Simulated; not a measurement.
# PtAl2, PBE: a self-consistent calculation at fixed positions

Program: an electronic-structure code (development build), plane waves with its own PAW datasets. The cell matches entry 9009032 of the Crystallography Open Database, at 1.023 times its volume per atom.

## Input

Lengths are in Å, energies in eV and positions fractional. Keys for the starting density, mixing and convergence are left out.

```yaml
crystal:
  lattice:
    - [0.0, 2.977618, 2.977618]
    - [2.977618, 0.0, 2.977618]
    - [2.977618, 2.977618, 0.0]
  atoms:
    - { symbol: Pt, position: [0.0, 0.0, 0.0] }
    - { symbol: Al, position: [0.25, 0.25, 0.25] }
    - { symbol: Al, position: [0.75, 0.75, 0.75] }
kpoints:
  mp_grid: { grid: [5, 5, 5], shift: [0.0, 0.0, 0.0] }
magnetization:
  spin_polarized: false
scf:
  occupations: { method: cold, width: 0.0213 }
  lower_state_search: "off"
hamiltonian:
  pseudopotentials: { kind: paw }
  xc: pbe
basis:
  ecutwfc: 420
```

## Result

- Free energy: -13600.5931 eV per cell, -4533.5310 eV per atom (its zero depends on the PAW datasets)
- Energy extrapolated to zero smearing: -13600.5926 eV per cell
- Valence electrons: 24
- k-points at the start of the run: 10
- Spin: not polarised

Electrons near each atom are the smooth valence density's integral over a sphere (radii in Å: Pt 1.40, Al 1.40). The spheres may overlap, only waves up to 11 Å⁻¹ are summed, and the values aren't ionic charges.

| Atom | Electrons |
|---|---|
| Pt 1 | 17.29 |
| Al 2 | 2.25 |
| Al 3 | 2.25 |

Long-wave Fourier components of the smooth valence density, as its integral over the cell times exp(-iG·r), in electrons:

| h k l | d, Å | Re | Im |
|---|---|---|---|
| 0 0 1 | 3.438 | 12.2 | 0.00 |
| 0 1 0 | 3.438 | 12.2 | 0.00 |
| 1 0 0 | 3.438 | 12.2 | 0.00 |
| 1 1 1 | 3.438 | 12.2 | 0.00 |
| 0 1 1 | 2.978 | 9.86 | 0.00 |
| 1 0 1 | 2.978 | 9.86 | 0.00 |
| 1 1 0 | 2.978 | 9.86 | 0.00 |
| 1 2 1 | 2.106 | 6.69 | 0.00 |
| 2 1 1 | 2.106 | 6.69 | 0.00 |
| 0 1 -1 | 2.106 | 6.69 | 0.00 |
| 1 0 -1 | 2.106 | 6.69 | 0.00 |
| 1 1 2 | 2.106 | 6.69 | 0.00 |
| 1 -1 0 | 2.106 | 6.69 | 0.00 |
| 0 1 2 | 1.796 | 5.06 | 0.00 |

This state isn't known to be the ground state.
